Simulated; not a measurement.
# Si4Re4La3BRh3, r2SCAN: a self-consistent calculation at fixed positions

Program: an electronic-structure code (development build), plane waves with its own PAW datasets. The cell is a stack of two films. It was generated, and needn't be a real material.

## Input

Lengths are in Å, energies in eV and positions fractional. Keys for the starting density, mixing and convergence are left out.

```yaml
crystal:
  lattice:
    - [4.233772, -0.004297, -0.007794]
    - [0.004251, -4.171011, -0.010608]
    - [-0.028356, 0.039007, 15.472516]
  atoms:
    - { symbol: Si, position: [0.812131, 0.323173, 0.424958] }
    - { symbol: Si, position: [0.786142, 0.827621, 0.0422] }
    - { symbol: Re, position: [0.289065, 0.835424, 0.612201] }
    - { symbol: Re, position: [0.792219, 0.830421, 0.513391] }
    - { symbol: Re, position: [0.785199, 0.342463, 0.618054] }
    - { symbol: Re, position: [0.260708, 0.334838, 0.509984] }
    - { symbol: La, position: [0.29227, 0.840904, 0.336822] }
    - { symbol: La, position: [0.291888, 0.361356, 0.11951] }
    - { symbol: Si, position: [0.79753, 0.304398, 0.278634] }
    - { symbol: Si, position: [0.780674, 0.846138, 0.187968] }
    - { symbol: B, position: [0.82559, 0.86948, 0.908503] }
    - { symbol: Rh, position: [0.315128, 0.887715, 0.906756] }
    - { symbol: Rh, position: [0.820343, 0.885018, 0.769619] }
    - { symbol: Rh, position: [0.80429, 0.398083, 0.908804] }
    - { symbol: La, position: [0.327107, 0.396905, 0.765761] }
kpoints:
  mp_grid: { grid: [4, 4, 2], shift: [0.5, 0.5, 0.5] }
magnetization:
  spin_polarized: false
scf:
  occupations: { method: cold, width: 0.1999 }
  lower_state_search: "off"
hamiltonian:
  pseudopotentials: { kind: paw }
  xc: r2scan
basis:
  ecutwfc: 500
```

## Result

- Free energy: -84280.0005 eV per cell, -5618.6667 eV per atom (its zero depends on the PAW datasets)
- Energy extrapolated to zero smearing: -84279.9938 eV per cell
- Valence electrons: 163
- k-points at the start of the run: 16
- Spin: not polarised

Electrons near each atom are the smooth valence density's integral over a sphere (radii in Å: Si 1.40, Re 1.40, La 1.40, B 1.15, Rh 1.40). The spheres may overlap, only waves up to 11 Å⁻¹ are summed, and the values aren't ionic charges.

| Atom | Electrons |
|---|---|
| Si 1 | 4.07 |
| Si 2 | 3.46 |
| Re 3 | 13.75 |
| Re 4 | 13.93 |
| Re 5 | 13.71 |
| Re 6 | 13.92 |
| La 7 | 8.29 |
| La 8 | 8.23 |
| Si 9 | 3.61 |
| Si 10 | 3.58 |
| B 11 | 3.35 |
| Rh 12 | 16.36 |
| Rh 13 | 16.29 |
| Rh 14 | 16.42 |
| La 15 | 8.42 |

Long-wave Fourier components of the smooth valence density, as its integral over the cell times exp(-iG·r), in electrons:

| h k l | d, Å | Re | Im |
|---|---|---|---|
| 0 0 1 | 15.472 | -14.4 | 42.2 |
| 0 0 2 | 7.736 | 15.3 | 4.95 |
| 0 0 3 | 5.157 | -19.5 | 27.7 |
| 1 0 0 | 4.234 | 3.72 | 4.15 |
| 0 1 0 | 4.171 | 4.97 | 7.70 |
| 1 0 -1 | 4.087 | 9.89 | -1.13 |
| 1 0 1 | 4.080 | -13.7 | 6.52 |
| 0 1 -1 | 4.032 | 5.20 | -4.55 |
| 0 1 1 | 4.022 | -6.34 | 4.81 |
| 0 0 4 | 3.868 | -9.48 | -3.90 |
| 1 0 -2 | 3.720 | 3.02 | -5.56 |
| 1 0 2 | 3.708 | -3.42 | -3.46 |
| 0 1 -2 | 3.679 | 0.93 | -11.3 |
| 0 1 2 | 3.664 | -13.2 | 1.60 |

This state isn't known to be the ground state.
